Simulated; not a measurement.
# Ir3ScB, PBE: a self-consistent calculation at fixed positions

Program: an electronic-structure code (development build), plane waves with its own PAW datasets. The cell is strained, with displaced atoms. It was generated, and needn't be a real material.

## Input

Lengths are in Å, energies in eV and positions fractional. Keys for the starting density, mixing and convergence are left out.

```yaml
crystal:
  lattice:
    - [4.006382, -0.0685, 0.04022]
    - [-0.0685, 3.943739, 0.004464]
    - [0.04022, 0.004464, 4.052523]
  atoms:
    - { symbol: Ir, position: [0.996198, 0.489846, 0.5082] }
    - { symbol: Ir, position: [0.495673, 0.994096, 0.498] }
    - { symbol: Ir, position: [0.510053, 0.511156, 0.004093] }
    - { symbol: Sc, position: [0.994471, 0.999262, 0.995101] }
    - { symbol: B, position: [0.498887, 0.498503, 0.506084] }
kpoints:
  mp_grid: { grid: [5, 5, 5], shift: [0.5, 0.5, 0.5] }
magnetization:
  spin_polarized: false
scf:
  occupations: { method: fermi_dirac, width: 0.0684 }
  lower_state_search: "off"
hamiltonian:
  pseudopotentials: { kind: paw }
  xc: pbe
basis:
  ecutwfc: 420
```

## Result

- Free energy: -38100.0937 eV per cell, -7620.0187 eV per atom (its zero depends on the PAW datasets)
- Energy extrapolated to zero smearing: -38100.0771 eV per cell
- Valence electrons: 65
- k-points at the start of the run: 63
- Spin: not polarised

Electrons near each atom are the smooth valence density's integral over a sphere (radii in Å: Ir 1.40, Sc 1.40, B 1.15). The spheres may overlap, only waves up to 11 Å⁻¹ are summed, and the values aren't ionic charges.

| Atom | Electrons |
|---|---|
| Ir 1 | 16.49 |
| Ir 2 | 16.54 |
| Ir 3 | 16.45 |
| Sc 4 | 9.89 |
| B 5 | 4.39 |

Long-wave Fourier components of the smooth valence density, as its integral over the cell times exp(-iG·r), in electrons:

| h k l | d, Å | Re | Im |
|---|---|---|---|
| 0 0 1 | 4.052 | -6.57 | 0.49 |
| 1 0 0 | 4.004 | -6.50 | 1.01 |
| 0 1 0 | 3.942 | -6.40 | 0.56 |
| 1 0 1 | 2.877 | -2.14 | 1.87 |
| 1 -1 0 | 2.859 | -2.14 | 0.73 |
| 0 1 1 | 2.829 | -2.07 | 0.72 |
| 0 1 -1 | 2.822 | -2.17 | 1.17 |
| 1 0 -1 | 2.820 | -2.09 | -0.13 |
| 1 1 0 | 2.762 | -2.10 | -2.36 |
| 1 -1 1 | 2.350 | 26.2 | -0.46 |
| 1 -1 -1 | 2.322 | 25.8 | 0.12 |
| 1 1 1 | 2.299 | 25.3 | 0.04 |
| 1 1 -1 | 2.266 | 24.7 | 0.58 |
| 0 0 2 | 2.026 | 22.1 | -0.55 |

This state isn't known to be the ground state.
